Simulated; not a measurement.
# Si4Ir4Ca2, r2SCAN: a self-consistent calculation at fixed positions

Program: an electronic-structure code (development build), plane waves with its own PAW datasets. The cell is a known structure type with other elements put in, at an estimated volume. It was generated, and needn't be a real material.

## Input

Lengths are in Å, energies in eV and positions fractional. Keys for the starting density, mixing and convergence are left out.

```yaml
crystal:
  lattice:
    - [0.0, 5.064406, 3.215244]
    - [0.0, -5.064406, 3.215244]
    - [5.868627, 0.0, -3.215244]
  atoms:
    - { symbol: Si, position: [0.3202, 0.6798, 0.0] }
    - { symbol: Si, position: [0.6798, 0.3202, 0.0] }
    - { symbol: Si, position: [0.4298, 0.5702, 0.5] }
    - { symbol: Si, position: [0.0702, 0.9298, 0.5] }
    - { symbol: Ir, position: [0.371, 0.371, 0.742] }
    - { symbol: Ir, position: [0.629, 0.629, 0.258] }
    - { symbol: Ir, position: [0.379, 0.879, 0.758] }
    - { symbol: Ir, position: [0.121, 0.621, 0.242] }
    - { symbol: Ca, position: [0.0, 0.0, 0.0] }
    - { symbol: Ca, position: [0.75, 0.25, 0.5] }
kpoints:
  mp_grid: { grid: [4, 4, 3], shift: [0.0, 0.0, 0.5] }
magnetization:
  spin_polarized: false
scf:
  occupations: { method: fermi_dirac }
  lower_state_search: "off"
hamiltonian:
  pseudopotentials: { kind: paw }
  xc: r2scan
basis:
  ecutwfc: 500
```

## Result

- Free energy: -54003.3208 eV per cell, -5400.3321 eV per atom (its zero depends on the PAW datasets)
- Energy extrapolated to zero smearing: -54003.2525 eV per cell
- Valence electrons: 104
- k-points at the start of the run: 17
- Spin: not polarised

Electrons near each atom are the smooth valence density's integral over a sphere (radii in Å: Si 1.40, Ir 1.40, Ca 1.40). The spheres may overlap, only waves up to 11 Å⁻¹ are summed, and the values aren't ionic charges.

| Atom | Electrons |
|---|---|
| Si 1 | 4.16 |
| Si 2 | 4.17 |
| Si 3 | 4.16 |
| Si 4 | 4.17 |
| Ir 5 | 16.39 |
| Ir 6 | 16.39 |
| Ir 7 | 16.39 |
| Ir 8 | 16.39 |
| Ca 9 | 8.32 |
| Ca 10 | 8.32 |

Long-wave Fourier components of the smooth valence density, as its integral over the cell times exp(-iG·r), in electrons:

| h k l | d, Å | Re | Im |
|---|---|---|---|
| 0 1 0 | 4.927 | -13.6 | 13.6 |
| 1 0 0 | 4.927 | -13.6 | -13.6 |
| 1 0 -1 | 4.927 | -13.6 | 13.6 |
| 0 1 -1 | 4.927 | -13.6 | -13.6 |
| 1 -1 1 | 3.834 | 6.02 | 0.00 |
| 1 -1 -1 | 3.834 | 6.02 | 0.00 |
| 0 1 1 | 3.174 | 20.8 | 20.8 |
| 0 1 -2 | 3.174 | 20.8 | -20.8 |
| 1 0 1 | 3.174 | 20.8 | -20.8 |
| 1 0 -2 | 3.174 | 20.8 | 20.8 |
| 0 0 2 | 2.934 | -23.7 | 0.00 |
| 2 -1 -1 | 2.897 | -6.15 | -6.15 |
| 1 -2 0 | 2.897 | -6.15 | 6.15 |
| 1 -2 1 | 2.897 | -6.15 | -6.15 |

This state isn't known to be the ground state.
